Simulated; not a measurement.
# Ge2, r2SCAN: a self-consistent calculation at fixed positions

Program: an electronic-structure code (development build), plane waves with its own PAW datasets. The cell matches entry 9011999 of the Crystallography Open Database, at 0.972 times its volume per atom.

## Input

Lengths are in Å, energies in eV and positions fractional. Keys for the starting density, mixing and convergence are left out.

```yaml
crystal:
  lattice:
    - [0.0, 2.80205057, 2.80205057]
    - [2.80205057, 0.0, 2.80205057]
    - [2.80205057, 2.80205057, 0.0]
  atoms:
    - { symbol: Ge, position: [0.0, 0.0, 0.0] }
    - { symbol: Ge, position: [0.25, 0.25, 0.25] }
kpoints:
  mp_grid: { grid: [6, 6, 6], shift: [0.0, 0.0, 0.0] }
magnetization:
  spin_polarized: false
scf:
  occupations: { method: fermi_dirac }
  lower_state_search: "off"
hamiltonian:
  pseudopotentials: { kind: paw }
  xc: r2scan
basis:
  ecutwfc: 500
```

## Result

- Free energy: -8605.7614 eV per cell, -4302.8807 eV per atom (its zero depends on the PAW datasets)
- Energy extrapolated to zero smearing: -8605.7605 eV per cell
- Valence electrons: 28
- k-points at the start of the run: 16
- Spin: not polarised

Electrons near each atom are the smooth valence density's integral over a sphere (radii in Å: Ge 1.40). The spheres may overlap, only waves up to 11 Å⁻¹ are summed, and the values aren't ionic charges.

| Atom | Electrons |
|---|---|
| Ge 1 | 13.15 |
| Ge 2 | 13.15 |

Long-wave Fourier components of the smooth valence density, as its integral over the cell times exp(-iG·r), in electrons:

| h k l | d, Å | Re | Im |
|---|---|---|---|
| 0 0 1 | 3.236 | 10.1 | -10.1 |
| 0 1 0 | 3.236 | 10.1 | -10.1 |
| 1 0 0 | 3.236 | 10.1 | -10.1 |
| 1 1 1 | 3.236 | 10.1 | 10.1 |
| 0 1 -1 | 1.981 | 14.4 | 0.00 |
| 1 0 -1 | 1.981 | 14.4 | 0.00 |
| 1 1 2 | 1.981 | 14.4 | 0.00 |
| 1 2 1 | 1.981 | 14.4 | 0.00 |
| 1 -1 0 | 1.981 | 14.4 | 0.00 |
| 2 1 1 | 1.981 | 14.4 | 0.00 |
| 0 1 2 | 1.690 | 6.24 | 6.24 |
| 0 2 1 | 1.690 | 6.24 | 6.24 |
| 1 0 2 | 1.690 | 6.24 | 6.24 |
| 1 1 -1 | 1.690 | 6.24 | -6.24 |

This state isn't known to be the ground state.
